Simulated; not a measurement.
# Zr2Sn2Rh2, PBE: a self-consistent calculation at fixed positions

Program: an electronic-structure code (development build), plane waves with its own PAW datasets. The cell is disordered. It was generated, and needn't be a real material.

## Input

Lengths are in Å, energies in eV and positions fractional. Keys for the starting density, mixing and convergence are left out.

```yaml
crystal:
  lattice:
    - [4.856402, 0.46814, 0.304302]
    - [0.164606, 4.75843, -0.449068]
    - [0.78424, -0.424277, 5.97777]
  atoms:
    - { symbol: Zr, position: [0.855958, 0.415725, 0.92942] }
    - { symbol: Zr, position: [0.274542, 0.817169, 0.061015] }
    - { symbol: Sn, position: [0.725671, 0.746701, 0.386653] }
    - { symbol: Sn, position: [0.920083, 0.228619, 0.44612] }
    - { symbol: Rh, position: [0.43356, 0.325562, 0.3019] }
    - { symbol: Rh, position: [0.431023, 0.170759, 0.717906] }
kpoints:
  mp_grid: { grid: [4, 4, 3], shift: [0.5, 0.5, 0.5] }
magnetization:
  spin_polarized: false
scf:
  occupations: { method: fermi_dirac }
  lower_state_search: "off"
hamiltonian:
  pseudopotentials: { kind: paw }
  xc: pbe
basis:
  ecutwfc: 420
```

## Result

- Free energy: -33220.7978 eV per cell, -5536.7996 eV per atom (its zero depends on the PAW datasets)
- Energy extrapolated to zero smearing: -33220.6956 eV per cell
- Valence electrons: 86
- k-points at the start of the run: 24
- Spin: not polarised

Electrons near each atom are the smooth valence density's integral over a sphere (radii in Å: Zr 1.40, Sn 1.40, Rh 1.40). The spheres may overlap, only waves up to 11 Å⁻¹ are summed, and the values aren't ionic charges.

| Atom | Electrons |
|---|---|
| Zr 1 | 10.00 |
| Zr 2 | 9.92 |
| Sn 3 | 12.55 |
| Sn 4 | 12.65 |
| Rh 5 | 16.31 |
| Rh 6 | 16.19 |

Long-wave Fourier components of the smooth valence density, as its integral over the cell times exp(-iG·r), in electrons:

| h k l | d, Å | Re | Im |
|---|---|---|---|
| 0 0 1 | 5.838 | -10.2 | -10.7 |
| 1 0 0 | 4.745 | -13.6 | 2.74 |
| 0 1 0 | 4.663 | -2.41 | -21.0 |
| 1 0 1 | 4.125 | 5.24 | -10.7 |
| 0 1 -1 | 4.026 | -11.5 | 3.38 |
| 1 1 0 | 3.623 | -7.81 | -0.45 |
| 1 0 -1 | 3.357 | -0.95 | -9.63 |
| 0 1 1 | 3.353 | 3.82 | 16.3 |
| 1 1 1 | 3.098 | 9.15 | -13.6 |
| 1 -1 0 | 3.092 | 1.66 | -12.8 |
| 1 -1 1 | 3.081 | -8.72 | -20.8 |
| 1 1 -1 | 3.059 | 4.77 | 1.91 |
| 0 0 2 | 2.919 | -2.99 | 15.3 |
| 1 0 2 | 2.754 | 6.26 | 13.9 |

This state isn't known to be the ground state.
